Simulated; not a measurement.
# Cu2Sc2O4, r2SCAN +U: a self-consistent calculation at fixed positions

Program: an electronic-structure code (development build), plane waves with its own PAW datasets. The cell matches entry 4000167 of the Crystallography Open Database, at 1.049 times its volume per atom.

## Input

Lengths are in Å, energies in eV and positions fractional. Keys for the starting density, mixing and convergence are left out.

```yaml
crystal:
  lattice:
    - [3.29432027, 0.0, 0.0]
    - [-1.64716013, 2.85296752, 0.0]
    - [0.0, 0.0, 11.61476004]
  atoms:
    - { symbol: Cu, position: [0.3333, 0.6667, 0.25] }
    - { symbol: Cu, position: [0.6666, 0.3333, 0.75] }
    - { symbol: Sc, position: [0.0, 0.0, 0.0] }
    - { symbol: Sc, position: [0.0, 0.0, 0.5] }
    - { symbol: O, position: [0.3333, 0.6667, 0.08994] }
    - { symbol: O, position: [0.6666, 0.3333, 0.58994] }
    - { symbol: O, position: [0.3333, 0.6667, 0.41006] }
    - { symbol: O, position: [0.6667, 0.3334, 0.91006] }
kpoints:
  mp_grid: { grid: [6, 6, 2], shift: [0.0, 0.0, 0.0] }
magnetization:
  spin_polarized: true
scf:
  occupations: { method: gaussian, width: 0.1371 }
hamiltonian:
  pseudopotentials: { kind: paw }
  xc: r2scan
  hubbard:
    projectors: all-electron-ortho-atomic
    sites: [{ species: Cu, l: d, u_eff: 4.08 }]
basis:
  ecutwfc: 500
```

## Result

- Free energy: -19827.0499 eV per cell, -2478.3812 eV per atom (its zero depends on the PAW datasets)
- Energy extrapolated to zero smearing: -19827.0499 eV per cell
- Valence electrons: 84
- k-points at the start of the run: 40
- Spin: collinear, with every site's spin moment under 0.01 μB

Electrons near each atom are the smooth valence density's integral over a sphere (radii in Å: Cu 1.40, Sc 1.40, O 0.95). The spheres may overlap, only waves up to 11 Å⁻¹ are summed, and the values aren't ionic charges.

| Atom | Electrons |
|---|---|
| Cu 1 | 18.89 |
| Cu 2 | 18.89 |
| Sc 3 | 9.75 |
| Sc 4 | 9.75 |
| O 5 | 5.76 |
| O 6 | 5.76 |
| O 7 | 5.76 |
| O 8 | 5.76 |

Long-wave Fourier components of the smooth valence density, as its integral over the cell times exp(-iG·r), in electrons:

| h k l | d, Å | Re | Im |
|---|---|---|---|
| 0 0 2 | 5.807 | -7.27 | 0.00 |
| 0 0 4 | 2.904 | 29.8 | 0.00 |
| 0 1 0 | 2.853 | -11.1 | 0.00 |
| 1 0 0 | 2.853 | -11.1 | -0.01 |
| 1 -1 0 | 2.853 | -11.1 | -0.01 |
| 0 1 1 | 2.771 | 32.3 | 0.00 |
| 0 1 -1 | 2.771 | -32.3 | 0.00 |
| 1 0 1 | 2.771 | -32.3 | -0.01 |
| 1 0 -1 | 2.771 | 32.3 | 0.01 |
| 1 -1 1 | 2.771 | 32.3 | 0.01 |
| 1 -1 -1 | 2.771 | -32.3 | -0.01 |
| 0 1 2 | 2.561 | 20.9 | 0.00 |
| 0 1 -2 | 2.561 | 20.9 | 0.00 |
| 1 0 2 | 2.561 | 20.9 | 0.01 |

This state isn't known to be the ground state.
